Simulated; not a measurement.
# Hg6S4Cl4, r2SCAN: a self-consistent calculation at fixed positions

Program: an electronic-structure code (development build), plane waves with its own PAW datasets. The cell is strained, with displaced atoms. It was generated, and needn't be a real material.

## Input

Lengths are in Å, energies in eV and positions fractional. Keys for the starting density, mixing and convergence are left out.

```yaml
crystal:
  lattice:
    - [-4.242041, 4.447588, 4.376992]
    - [4.346627, -4.425553, 4.459543]
    - [4.309116, 4.492628, -4.354956]
  atoms:
    - { symbol: Hg, position: [0.259642, 0.56446, 0.311809] }
    - { symbol: Hg, position: [0.745485, 0.938394, 0.201583] }
    - { symbol: Hg, position: [0.320264, 0.245725, 0.559142] }
    - { symbol: Hg, position: [0.201765, 0.760675, 0.951719] }
    - { symbol: Hg, position: [0.564043, 0.313472, 0.259167] }
    - { symbol: Hg, position: [0.961865, 0.185166, 0.760495] }
    - { symbol: S, position: [0.530748, 0.529055, 0.535677] }
    - { symbol: S, position: [0.5102, 0.012271, 0.962699] }
    - { symbol: S, position: [0.959861, 0.496611, 0.999367] }
    - { symbol: S, position: [0.984545, 0.954258, 0.49742] }
    - { symbol: Cl, position: [0.027783, 0.028825, 0.031076] }
    - { symbol: Cl, position: [0.507389, 0.012505, 0.490552] }
    - { symbol: Cl, position: [0.471064, 0.495604, 0.997038] }
    - { symbol: Cl, position: [0.001636, 0.492341, 0.511215] }
kpoints:
  mp_grid: { grid: [3, 3, 3], shift: [0.0, 0.0, 0.0] }
magnetization:
  spin_polarized: false
scf:
  occupations: { method: fermi_dirac }
  lower_state_search: "off"
hamiltonian:
  pseudopotentials: { kind: paw }
  xc: r2scan
basis:
  ecutwfc: 500
```

## Result

- Free energy: -90931.1456 eV per cell, -6495.0818 eV per atom (its zero depends on the PAW datasets)
- Energy extrapolated to zero smearing: -90931.1456 eV per cell
- Valence electrons: 172
- k-points at the start of the run: 14
- Spin: not polarised

Electrons near each atom are the smooth valence density's integral over a sphere (radii in Å: Hg 1.40, S 1.32, Cl 1.28). The spheres may overlap, only waves up to 11 Å⁻¹ are summed, and the values aren't ionic charges.

| Atom | Electrons |
|---|---|
| Hg 1 | 18.57 |
| Hg 2 | 18.59 |
| Hg 3 | 18.60 |
| Hg 4 | 18.56 |
| Hg 5 | 18.68 |
| Hg 6 | 18.71 |
| S 7 | 5.50 |
| S 8 | 5.34 |
| S 9 | 5.31 |
| S 10 | 5.48 |
| Cl 11 | 6.22 |
| Cl 12 | 6.22 |
| Cl 13 | 6.21 |
| Cl 14 | 6.21 |

Long-wave Fourier components of the smooth valence density, as the integral over the cell of the density times exp(-iG·r), in electrons:

| h k l | d, Å | Re | Im |
|---|---|---|---|
| 1 0 0 | 6.298 | -2.94 | -20.6 |
| 0 1 -1 | 6.269 | -1.30 | 17.6 |
| 0 0 1 | 6.265 | -0.96 | -20.3 |
| 0 1 0 | 6.257 | 1.64 | -19.1 |
| 1 -1 0 | 6.171 | 2.35 | 17.4 |
| 1 0 -1 | 6.109 | 0.41 | -22.3 |
| 1 -1 1 | 4.470 | -18.1 | 4.41 |
| 1 1 -1 | 4.417 | -18.7 | -2.59 |
| 1 -1 -1 | 4.327 | -19.4 | 0.45 |
| 1 0 1 | 3.662 | 22.4 | 32.4 |
| 1 1 0 | 3.646 | 19.6 | 32.9 |
| 0 1 -2 | 3.620 | 14.2 | 32.5 |
| 0 2 -1 | 3.615 | -20.6 | 33.3 |
| 0 1 1 | 3.613 | 20.7 | 33.6 |

This state isn't known to be the ground state.
